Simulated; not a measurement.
# Ge4Ca2Be4, PBE: a self-consistent calculation at fixed positions

Program: an electronic-structure code (development build), plane waves with its own PAW datasets. The cell is a slab in vacuum. It was generated, and needn't be a real material.

## Input

Lengths are in Å, energies in eV and positions fractional. Keys for the starting density, mixing and convergence are left out.

```yaml
crystal:
  lattice:
    - [3.896551, 0.0, 0.0]
    - [0.228923, -4.043848, 0.0]
    - [0.0, 0.0, 23.080521]
  atoms:
    - { symbol: Ge, position: [0.362906, 0.237574, 0.344837] }
    - { symbol: Ge, position: [0.735703, 0.717948, 0.031737] }
    - { symbol: Ca, position: [0.302296, 0.201943, 0.081459] }
    - { symbol: Ca, position: [0.782694, 0.680279, 0.28984] }
    - { symbol: Be, position: [0.328964, 0.22879, 0.234643] }
    - { symbol: Be, position: [0.782253, 0.741276, 0.143083] }
    - { symbol: Ge, position: [0.248276, 0.696874, 0.187538] }
    - { symbol: Ge, position: [0.795742, 0.267367, 0.182654] }
    - { symbol: Be, position: [0.362629, 0.740584, 0.408489] }
    - { symbol: Be, position: [0.806874, 0.221959, 0.406579] }
kpoints:
  mp_grid: { grid: [5, 5, 1], shift: [0.0, 0.0, 0.0] }
magnetization:
  spin_polarized: false
scf:
  occupations: { method: fermi_dirac }
  lower_state_search: "off"
hamiltonian:
  pseudopotentials: { kind: paw }
  xc: pbe
basis:
  ecutwfc: 420
```

## Result

- Free energy: -21181.5195 eV per cell, -2118.1520 eV per atom (its zero depends on the PAW datasets)
- Energy extrapolated to zero smearing: -21181.4521 eV per cell
- Valence electrons: 84
- k-points at the start of the run: 13
- Spin: not polarised

Electrons near each atom are the smooth valence density's integral over a sphere (radii in Å: Ge 1.40, Ca 1.40, Be 1.31). The spheres may overlap, only waves up to 11 Å⁻¹ are summed, and the values aren't ionic charges.

| Atom | Electrons |
|---|---|
| Ge 1 | 13.08 |
| Ge 2 | 12.64 |
| Ca 3 | 8.58 |
| Ca 4 | 8.56 |
| Be 5 | 2.18 |
| Be 6 | 2.42 |
| Ge 7 | 13.37 |
| Ge 8 | 13.37 |
| Be 9 | 1.37 |
| Be 10 | 1.47 |

Long-wave Fourier components of the smooth valence density, as its integral over the cell times exp(-iG·r), in electrons:

| h k l | d, Å | Re | Im |
|---|---|---|---|
| 0 0 1 | 23.081 | 21.1 | -59.7 |
| 0 0 2 | 11.540 | -15.3 | -14.7 |
| 0 0 3 | 7.694 | 4.02 | -5.97 |
| 0 0 4 | 5.770 | -3.17 | -3.73 |
| 0 0 5 | 4.616 | 14.4 | 5.59 |
| 0 1 0 | 4.044 | -6.96 | -1.05 |
| 0 1 1 | 3.983 | -6.91 | 15.5 |
| 0 1 -1 | 3.983 | 2.62 | 3.73 |
| 1 0 0 | 3.890 | -6.30 | 2.75 |
| 0 0 6 | 3.847 | 21.6 | -23.0 |
| 1 0 1 | 3.836 | 0.49 | 12.0 |
| 1 0 -1 | 3.836 | 4.38 | 5.28 |
| 0 1 2 | 3.816 | 10.4 | 8.00 |
| 0 1 -2 | 3.816 | -1.40 | 3.78 |

This state isn't known to be the ground state.
